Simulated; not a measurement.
# PNbSn, r2SCAN: a self-consistent calculation at fixed positions

Program: an electronic-structure code (development build), plane waves with its own PAW datasets. The cell is a known structure type with other elements put in, then strained and with its atoms displaced. It was generated, and needn't be a real material.

## Input

Lengths are in Å, energies in eV and positions fractional. Keys for the starting density, mixing and convergence are left out.

```yaml
crystal:
  lattice:
    - [-0.063976, 3.130683, 3.127141]
    - [3.136453, -0.073941, 3.137106]
    - [3.026068, 3.030264, 0.036444]
  atoms:
    - { symbol: P, position: [0.433886, 0.487186, 0.56155] }
    - { symbol: Nb, position: [0.947957, 0.032866, 0.939647] }
    - { symbol: Sn, position: [0.326038, 0.134628, 0.211891] }
kpoints:
  mp_grid: { grid: [5, 5, 5], shift: [0.5, 0.0, 0.0] }
magnetization:
  spin_polarized: false
scf:
  occupations: { method: fermi_dirac }
  lower_state_search: "off"
hamiltonian:
  pseudopotentials: { kind: paw }
  xc: r2scan
basis:
  ecutwfc: 500
```

## Result

- Free energy: -11356.6257 eV per cell, -3785.5419 eV per atom (its zero depends on the PAW datasets)
- Energy extrapolated to zero smearing: -11356.5816 eV per cell
- Valence electrons: 32
- k-points at the start of the run: 63
- Spin: not polarised

Electrons near each atom are the smooth valence density's integral over a sphere (radii in Å: P 1.39, Nb 1.40, Sn 1.40). The spheres may overlap, only waves up to 11 Å⁻¹ are summed, and the values aren't ionic charges.

| Atom | Electrons |
|---|---|
| P 1 | 4.69 |
| Nb 2 | 11.59 |
| Sn 3 | 13.06 |

Long-wave Fourier components of the smooth valence density, as its integral over the cell times exp(-iG·r), in electrons:

| h k l | d, Å | Re | Im |
|---|---|---|---|
| 0 1 0 | 3.671 | 11.9 | -9.13 |
| 1 0 0 | 3.655 | 1.08 | -6.81 |
| 1 1 1 | 3.556 | 0.25 | 11.9 |
| 0 0 1 | 3.501 | 7.30 | -5.07 |
| 1 0 1 | 3.114 | -0.95 | 6.72 |
| 1 1 0 | 3.114 | 0.51 | -0.36 |
| 0 1 1 | 3.109 | 3.98 | -6.33 |
| 1 -1 0 | 2.264 | 6.92 | -3.07 |
| 1 2 1 | 2.217 | 7.20 | 7.07 |
| 2 1 1 | 2.212 | 9.36 | 3.59 |
| 0 1 -1 | 2.192 | 9.52 | 0.58 |
| 1 0 -1 | 2.183 | 8.95 | -3.68 |
| 1 1 2 | 2.141 | 7.42 | 6.94 |
| 0 2 1 | 1.911 | -1.49 | -0.84 |

This state isn't known to be the ground state.
